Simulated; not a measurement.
# WO3Ca, LDA +U with spin-orbit coupling: a self-consistent calculation at fixed positions

Program: an electronic-structure code (development build), plane waves with its own PAW datasets. The cell is a known structure type with other elements put in, at an estimated volume, with no exact symmetry. It was generated, and needn't be a real material.

## Input

Lengths are in Å, energies in eV and positions fractional. Keys for the starting density, mixing and convergence are left out.

```yaml
crystal:
  lattice:
    - [4.03226937, 0.0, 0.0]
    - [0.0, 4.03226937, 0.0]
    - [0.0, 0.0, 4.03226937]
  atoms:
    - { symbol: W, position: [0.991765854, 0.017248427, 0.982223713] }
    - { symbol: O, position: [0.491967339, 0.980039075, 0.995800812] }
    - { symbol: O, position: [0.992476687, 0.523100784, 0.995424609] }
    - { symbol: O, position: [0.009369068, 0.993165118, 0.479616434] }
    - { symbol: Ca, position: [0.503479606, 0.487393173, 0.474535843] }
kpoints:
  mp_grid: { grid: [5, 5, 5], shift: [0.5, 0.5, 0.5] }
magnetization:
  noncollinear: true
  spin_orbit: true
scf:
  occupations: { method: fermi_dirac, width: 0.0551 }
hamiltonian:
  pseudopotentials: { kind: paw_fr }
  xc: lda
  hubbard:
    projectors: all-electron-ortho-atomic
    sites: [{ species: W, l: d, u_eff: 3.99 }]
basis:
  ecutwfc: 420
```

## Result

- Free energy: -13591.2412 eV per cell, -2718.2482 eV per atom (its zero depends on the PAW datasets)
- Energy extrapolated to zero smearing: -13591.2313 eV per cell
- Valence electrons: 42
- k-points at the start of the run: 63
- Spin: spinor wavefunctions, with every site's spin moment under 0.01 μB

Electrons near each atom are the smooth valence density's integral over a sphere (radii in Å: W 1.40, O 0.95, Ca 1.40). The spheres may overlap, only waves up to 11 Å⁻¹ are summed, and the values aren't ionic charges.

| Atom | Electrons |
|---|---|
| W 1 | 12.98 |
| O 2 | 5.71 |
| O 3 | 5.71 |
| O 4 | 5.71 |
| Ca 5 | 8.30 |

Eigenvalues of the Hubbard occupation matrices (spin and orbital together):

- W 1 5d: 0.30 0.30 0.31 0.31 0.31 0.31 0.54 0.54 0.70 0.70

Long-wave Fourier components of the smooth valence density, as its integral over the cell times exp(-iG·r), in electrons:

| h k l | d, Å | Re | Im |
|---|---|---|---|
| 0 0 1 | 4.032 | 7.80 | -0.43 |
| 0 1 0 | 4.032 | 7.71 | 0.05 |
| 1 0 0 | 4.032 | 7.71 | 0.32 |
| 0 1 1 | 2.851 | 7.72 | 1.71 |
| 0 1 -1 | 2.851 | 7.68 | -0.38 |
| 1 0 1 | 2.851 | 7.68 | 1.56 |
| 1 0 -1 | 2.851 | 7.79 | -0.60 |
| 1 1 0 | 2.851 | 7.91 | -0.49 |
| 1 -1 0 | 2.851 | 7.75 | -0.39 |
| 1 1 1 | 2.328 | -9.81 | -1.54 |
| 1 1 -1 | 2.328 | -9.96 | 0.02 |
| 1 -1 1 | 2.328 | -10.1 | 0.42 |
| 1 -1 -1 | 2.328 | -9.73 | 1.98 |
| 0 0 2 | 2.016 | 16.3 | 3.12 |

A later search on this cell and these settings reached a lower state, so the state above isn't the ground state.
